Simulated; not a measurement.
# BaTiO3, CAM-B3LYP: a self-consistent calculation at fixed positions

Program: an electronic-structure code (development build), plane waves with its own PAW datasets. The cell is strained, with displaced atoms. It was generated, and needn't be a real material.

## Input

Lengths are in Å, energies in eV and positions fractional. Keys for the starting density, mixing and convergence are left out.

```yaml
crystal:
  lattice:
    - [4.022163, -0.007703, -0.027611]
    - [0.003112, 3.97405, 0.027463]
    - [-0.016817, 0.038172, 3.99588]
  atoms:
    - { symbol: Ba, position: [0.999395, 0.00475, 0.006159] }
    - { symbol: Ti, position: [0.47924, 0.495137, 0.487499], spin: 1.0 }
    - { symbol: O, position: [0.514634, 0.509167, 0.008614] }
    - { symbol: O, position: [0.010988, 0.518103, 0.503903] }
    - { symbol: O, position: [0.509915, 0.015743, 0.510751] }
kpoints:
  mp_grid: { grid: [3, 3, 3], shift: [0, 0, 0] }
magnetization:
  spin_polarized: true
scf:
  occupations: { method: fermi_dirac }
hamiltonian:
  pseudopotentials: { kind: paw }
  xc: cam_b3lyp
basis:
  ecutwfc: 420
```

## Result

The hybrid ran on the mesh above. Its free energy and density were then corrected to a 5×5×5 mesh, by adding the change that a BLYP run showed between the two meshes.

- Free energy: -10195.2116 eV per cell, -2039.0423 eV per atom (its zero depends on the PAW datasets)
- Valence electrons: 40
- k-points at the start of the run: 14
- Spin: collinear, with every site's spin moment under 0.01 μB

Electrons near each atom are the smooth valence density's integral over a sphere (radii in Å: Ba 1.40, Ti 1.40, O 0.95). The spheres may overlap, only waves up to 11 Å⁻¹ are summed, and the values aren't ionic charges.

| Atom | Electrons |
|---|---|
| Ba 1 | 7.43 |
| Ti 2 | 11.71 |
| O 3 | 5.77 |
| O 4 | 5.77 |
| O 5 | 5.78 |

Long-wave Fourier components of the smooth valence density, as its integral over the cell times exp(-iG·r), in electrons:

| h k l | d, Å | Re | Im |
|---|---|---|---|
| 1 0 0 | 4.022 | -8.40 | -0.67 |
| 0 0 1 | 3.995 | -8.45 | -0.69 |
| 0 1 0 | 3.974 | -8.46 | -0.06 |
| 1 0 -1 | 2.850 | 5.46 | 0.88 |
| 0 1 1 | 2.841 | 5.44 | 1.18 |
| 1 -1 0 | 2.828 | 5.37 | 0.28 |
| 1 1 0 | 2.825 | 5.39 | 1.89 |
| 1 0 1 | 2.819 | 5.26 | 1.81 |
| 0 1 -1 | 2.795 | 5.27 | -0.53 |
| 1 -1 -1 | 2.330 | 7.30 | 0.74 |
| 1 1 1 | 2.311 | 7.12 | -3.83 |
| 1 1 -1 | 2.303 | 7.11 | -1.73 |
| 1 -1 1 | 2.287 | 7.16 | -1.37 |
| 2 0 0 | 2.011 | 14.7 | -0.17 |

This state isn't known to be the ground state. A hybrid can settle in a wrong state on a partly filled d or f shell, so these values are doubtful.
